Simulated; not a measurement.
# Gd3NIn, PBE0: a self-consistent calculation at fixed positions

Program: an electronic-structure code (development build), plane waves with its own PAW datasets. The cell is strained, with displaced atoms. It was generated, and needn't be a real material.

## Input

Lengths are in Å, energies in eV and positions fractional. Keys for the starting density, mixing and convergence are left out.

```yaml
crystal:
  lattice:
    - [4.802916, 0.074464, -0.036091]
    - [0.074464, 4.845889, -0.035347]
    - [-0.036091, -0.035347, 4.863652]
  atoms:
    - { symbol: Gd, position: [0.529316, 0.47916, 0.013063], spin: 7.0 }
    - { symbol: Gd, position: [0.979138, 0.503157, 0.506391], spin: 7.0 }
    - { symbol: Gd, position: [0.481404, 0.01255, 0.48293], spin: 7.0 }
    - { symbol: "N", position: [0.469977, 0.503685, 0.493729] }
    - { symbol: In, position: [0.987858, 0.006045, 0.996323] }
kpoints:
  mp_grid: { grid: [4, 4, 4], shift: [0, 0, 0] }
magnetization:
  spin_polarized: true
scf:
  occupations: { method: fermi_dirac }
hamiltonian:
  pseudopotentials: { kind: paw }
  xc: pbe0
basis:
  ecutwfc: 420
```

## Result

- Free energy: -33989.3205 eV per cell, -6797.8641 eV per atom (its zero depends on the PAW datasets)
- Energy extrapolated to zero smearing: -33989.3120 eV per cell
- Valence electrons: 72
- k-points at the start of the run: 36
- Spin: collinear
- Total spin moment of the cell: about 21.9 μB

Electrons near each atom are the smooth valence density's integral over a sphere (radii in Å: Gd 1.40, N 1.02, In 1.40). The spheres may overlap, only waves up to 11 Å⁻¹ are summed, and the values aren't ionic charges. The spin moments are the program's own, from other spheres that don't overlap.

| Atom | Electrons | Spin moment, μB |
|---|---|---|
| Gd 1 | 15.77 | 7.00 |
| Gd 2 | 15.78 | 7.00 |
| Gd 3 | 15.76 | 7.01 |
| N 4 | 4.91 | -0.17 |
| In 5 | 11.57 | -0.11 |

Long-wave Fourier components of the smooth valence density, as its integral over the cell times exp(-iG·r), in electrons:

| h k l | d, Å | Re | Im |
|---|---|---|---|
| 0 0 1 | 4.863 | -8.05 | -2.04 |
| 0 1 0 | 4.844 | -8.01 | -2.97 |
| 1 0 0 | 4.801 | -7.80 | 2.74 |
| 1 1 0 | 3.463 | 0.85 | -1.36 |
| 0 1 -1 | 3.457 | 1.28 | -0.84 |
| 1 0 -1 | 3.442 | 1.00 | 0.34 |
| 0 1 1 | 3.408 | 0.82 | -1.61 |
| 1 0 1 | 3.392 | 0.85 | 6.20 |
| 1 -1 0 | 3.359 | 0.42 | -5.64 |
| 1 1 -1 | 2.849 | 33.4 | 0.78 |
| 1 1 1 | 2.794 | 32.7 | 0.53 |
| 1 -1 -1 | 2.764 | 32.1 | 0.55 |
| 1 -1 1 | 2.763 | 31.3 | 0.35 |
| 0 0 2 | 2.431 | 33.9 | 0.27 |

This state isn't known to be the ground state.
